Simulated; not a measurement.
# Br4Cu4Se4Cd4, PBE: a self-consistent calculation at fixed positions

Program: an electronic-structure code (development build), plane waves with its own PAW datasets. The cell is a known structure type with other elements put in, then strained and with its atoms displaced. It was generated, and needn't be a real material.

## Input

Lengths are in Å, energies in eV and positions fractional. Keys for the starting density, mixing and convergence are left out.

```yaml
crystal:
  lattice:
    - [10.353412, -0.125953, 0.071061]
    - [-0.053241, 4.367179, 0.03487]
    - [0.064478, 0.074852, 9.143091]
  atoms:
    - { symbol: Br, position: [0.289509, 0.996283, 0.428329] }
    - { symbol: Br, position: [0.739238, 0.961199, 0.526607] }
    - { symbol: Cu, position: [0.102739, 0.997316, 0.20883] }
    - { symbol: Cu, position: [0.42211, 0.023841, 0.23279] }
    - { symbol: Cu, position: [0.619525, 0.977087, 0.748278] }
    - { symbol: Cu, position: [0.922989, 0.955222, 0.783046] }
    - { symbol: Br, position: [0.244678, 0.973226, 0.017162] }
    - { symbol: Br, position: [0.761604, 0.02714, 0.986069] }
    - { symbol: Se, position: [0.015239, 0.524205, 0.790273] }
    - { symbol: Se, position: [0.498083, 0.456665, 0.791675] }
    - { symbol: Se, position: [0.486371, 0.488027, 0.227406] }
    - { symbol: Se, position: [0.99638, 0.528694, 0.258433] }
    - { symbol: Cd, position: [0.260929, 0.49563, 0.808425] }
    - { symbol: Cd, position: [0.757101, 0.479047, 0.206358] }
    - { symbol: Cd, position: [0.015675, 0.437938, 0.494468] }
    - { symbol: Cd, position: [0.508337, 0.469688, 0.509808] }
kpoints:
  mp_grid: { grid: [2, 4, 2], shift: [0.5, 0.0, 0.5] }
magnetization:
  spin_polarized: false
scf:
  occupations: { method: fermi_dirac }
  lower_state_search: "off"
hamiltonian:
  pseudopotentials: { kind: paw }
  xc: pbe
basis:
  ecutwfc: 420
```

## Result

- Free energy: -92531.6820 eV per cell, -5783.2301 eV per atom (its zero depends on the PAW datasets)
- Energy extrapolated to zero smearing: -92531.6800 eV per cell
- Valence electrons: 248
- k-points at the start of the run: 8
- Spin: not polarised

Electrons near each atom are the smooth valence density's integral over a sphere (radii in Å: Br 1.40, Cu 1.40, Se 1.40, Cd 1.40). The spheres may overlap, only waves up to 11 Å⁻¹ are summed, and the values aren't ionic charges.

| Atom | Electrons |
|---|---|
| Br 1 | 6.16 |
| Br 2 | 6.09 |
| Cu 3 | 18.52 |
| Cu 4 | 18.92 |
| Cu 5 | 18.42 |
| Cu 6 | 18.58 |
| Br 7 | 6.17 |
| Br 8 | 6.11 |
| Se 9 | 15.21 |
| Se 10 | 15.09 |
| Se 11 | 15.22 |
| Se 12 | 15.36 |
| Cd 13 | 18.73 |
| Cd 14 | 18.62 |
| Cd 15 | 18.84 |
| Cd 16 | 18.66 |

Long-wave Fourier components of the smooth valence density, as its integral over the cell times exp(-iG·r), in electrons:

| h k l | d, Å | Re | Im |
|---|---|---|---|
| 1 0 0 | 10.350 | -0.65 | -1.91 |
| 0 0 1 | 9.142 | -5.84 | -2.40 |
| 1 0 1 | 6.901 | -4.26 | -3.08 |
| 1 0 -1 | 6.804 | 13.3 | -5.05 |
| 2 0 0 | 5.175 | 60.0 | -3.67 |
| 0 0 2 | 4.571 | -88.8 | 8.92 |
| 2 0 1 | 4.531 | -24.8 | 3.27 |
| 2 0 -1 | 4.476 | -38.1 | 7.04 |
| 0 1 0 | 4.366 | -31.4 | -5.95 |
| 1 0 2 | 4.203 | 14.0 | 7.69 |
| 1 0 -2 | 4.159 | -12.6 | -9.74 |
| 1 -1 0 | 4.058 | 4.11 | -6.39 |
| 1 1 0 | 3.988 | -1.79 | 13.8 |
| 0 1 1 | 3.965 | 14.2 | 6.43 |

This state isn't known to be the ground state.
